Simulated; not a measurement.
# AgCd2Ce, PBE: a self-consistent calculation at fixed positions

Program: an electronic-structure code (development build), plane waves with its own PAW datasets. The cell is strained, with displaced atoms. It was generated, and needn't be a real material.

## Input

Lengths are in Å, energies in eV and positions fractional. Keys for the starting density, mixing and convergence are left out.

```yaml
crystal:
  lattice:
    - [0.025314, 3.36153, 3.338856]
    - [3.344897, 0.023328, 3.340842]
    - [3.321394, 3.340013, 0.046831]
  atoms:
    - { symbol: Ag, position: [0.995031, 0.99642, 0.004127], spin: 0.0 }
    - { symbol: Cd, position: [0.269195, 0.235479, 0.256417], spin: 0.0 }
    - { symbol: Cd, position: [0.776336, 0.716921, 0.73893], spin: 0.0 }
    - { symbol: Ce, position: [0.511075, 0.507403, 0.510127], spin: 1.0 }
kpoints:
  mp_grid: { grid: [5, 5, 5], shift: [0.5, 0.0, 0.5] }
magnetization:
  spin_polarized: true
scf:
  occupations: { method: cold, width: 0.2312 }
hamiltonian:
  pseudopotentials: { kind: paw }
  xc: pbe
basis:
  ecutwfc: 420
```

## Result

- Free energy: -30674.0727 eV per cell, -7668.5182 eV per atom (its zero depends on the PAW datasets)
- Energy extrapolated to zero smearing: -30674.0600 eV per cell
- Valence electrons: 71
- k-points at the start of the run: 63
- Spin: collinear
- Total spin moment of the cell: about 0.4 μB

Electrons near each atom are the smooth valence density's integral over a sphere (radii in Å: Ag 1.40, Cd 1.40, Ce 1.40). The spheres may overlap, only waves up to 11 Å⁻¹ are summed, and the values aren't ionic charges. The spin moments are the program's own, from other spheres that don't overlap.

| Atom | Electrons | Spin moment, μB |
|---|---|---|
| Ag 1 | 18.26 | 0.00 |
| Cd 2 | 19.11 | 0.00 |
| Cd 3 | 19.11 | 0.00 |
| Ce 4 | 9.63 | 0.40 |

Long-wave Fourier components of the smooth valence density, as its integral over the cell times exp(-iG·r), in electrons:

| h k l | d, Å | Re | Im |
|---|---|---|---|
| 1 1 1 | 3.877 | 11.1 | 1.66 |
| 0 1 0 | 3.841 | 6.40 | 0.37 |
| 1 0 0 | 3.837 | 8.87 | 0.81 |
| 0 0 1 | 3.804 | 6.50 | 0.01 |
| 1 0 1 | 3.339 | -9.61 | 3.03 |
| 0 1 1 | 3.320 | -9.28 | -5.31 |
| 1 1 0 | 3.316 | -9.86 | -0.09 |
| 2 1 1 | 2.369 | 34.7 | -2.74 |
| 1 2 1 | 2.364 | 34.3 | 3.63 |
| 1 1 2 | 2.355 | 34.5 | 0.17 |
| 1 -1 0 | 2.354 | 33.8 | -6.30 |
| 0 1 -1 | 2.337 | 34.3 | 3.47 |
| 1 0 -1 | 2.329 | 34.0 | -2.85 |
| 2 1 2 | 2.022 | 4.65 | 1.00 |

This state isn't known to be the ground state. An open f shell has many self-consistent states, and a run often ends in a higher one.
